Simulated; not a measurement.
# TeCdBr3, a composed functional: a self-consistent calculation at fixed positions

Program: an electronic-structure code (development build), plane waves with its own PAW datasets. The cell is a known structure type with other elements put in, at an estimated volume. It was generated, and needn't be a real material.

## Input

Lengths are in Å, energies in eV and positions fractional. Keys for the starting density, mixing and convergence are left out.

```yaml
crystal:
  lattice:
    - [5.2169, 0.0, 0.0]
    - [0.0, 5.2169, 0.0]
    - [0.0, 0.0, 5.2169]
  atoms:
    - { symbol: Te, position: [0.0, 0.0, 0.0] }
    - { symbol: Cd, position: [0.5, 0.5, 0.5] }
    - { symbol: Br, position: [0.0, 0.5, 0.5] }
    - { symbol: Br, position: [0.5, 0.0, 0.5] }
    - { symbol: Br, position: [0.5, 0.5, 0.0] }
kpoints:
  mp_grid: { grid: [2, 2, 2], shift: [0, 0, 0] }
magnetization:
  spin_polarized: false
scf:
  occupations: { method: fermi_dirac }
hamiltonian:
  pseudopotentials: { kind: paw }
  xc:
    exchange: pbe
    correlation: pbe
    exx: { coeff: 0.111, omega: 0.256 }
basis:
  ecutwfc: 420
```

## Result

The hybrid ran on the mesh above. Its free energy and density were then corrected to a 4×4×4 mesh, by adding the change that a PBE run showed between the two meshes.

- Free energy: -23589.8426 eV per cell, -4717.9685 eV per atom (its zero depends on the PAW datasets)
- Valence electrons: 57
- k-points at the start of the run: 4
- Spin: not polarised

Electrons near each atom are the smooth valence density's integral over a sphere (radii in Å: Te 1.40, Cd 1.40, Br 1.40). The spheres may overlap, only waves up to 11 Å⁻¹ are summed, and the values aren't ionic charges.

| Atom | Electrons |
|---|---|
| Te 1 | 13.70 |
| Cd 2 | 18.80 |
| Br 3 | 6.10 |
| Br 4 | 6.10 |
| Br 5 | 6.10 |

Long-wave Fourier components of the smooth valence density, as its integral over the cell times exp(-iG·r), in electrons:

| h k l | d, Å | Re | Im |
|---|---|---|---|
| 0 0 1 | 5.217 | -9.35 | 0.00 |
| 0 1 0 | 5.217 | -9.35 | 0.00 |
| 1 0 0 | 5.217 | -9.35 | 0.00 |
| 0 1 1 | 3.689 | 21.9 | 0.00 |
| 0 1 -1 | 3.689 | 21.9 | 0.00 |
| 1 0 1 | 3.689 | 21.9 | 0.00 |
| 1 0 -1 | 3.689 | 21.9 | 0.00 |
| 1 1 0 | 3.689 | 21.9 | 0.00 |
| 1 -1 0 | 3.689 | 21.9 | 0.00 |
| 1 1 1 | 3.012 | 4.43 | 0.00 |
| 1 1 -1 | 3.012 | 4.43 | 0.00 |
| 1 -1 1 | 3.012 | 4.43 | 0.00 |
| 1 -1 -1 | 3.012 | 4.43 | 0.00 |
| 0 0 2 | 2.608 | 26.6 | 0.00 |

This state isn't known to be the ground state.
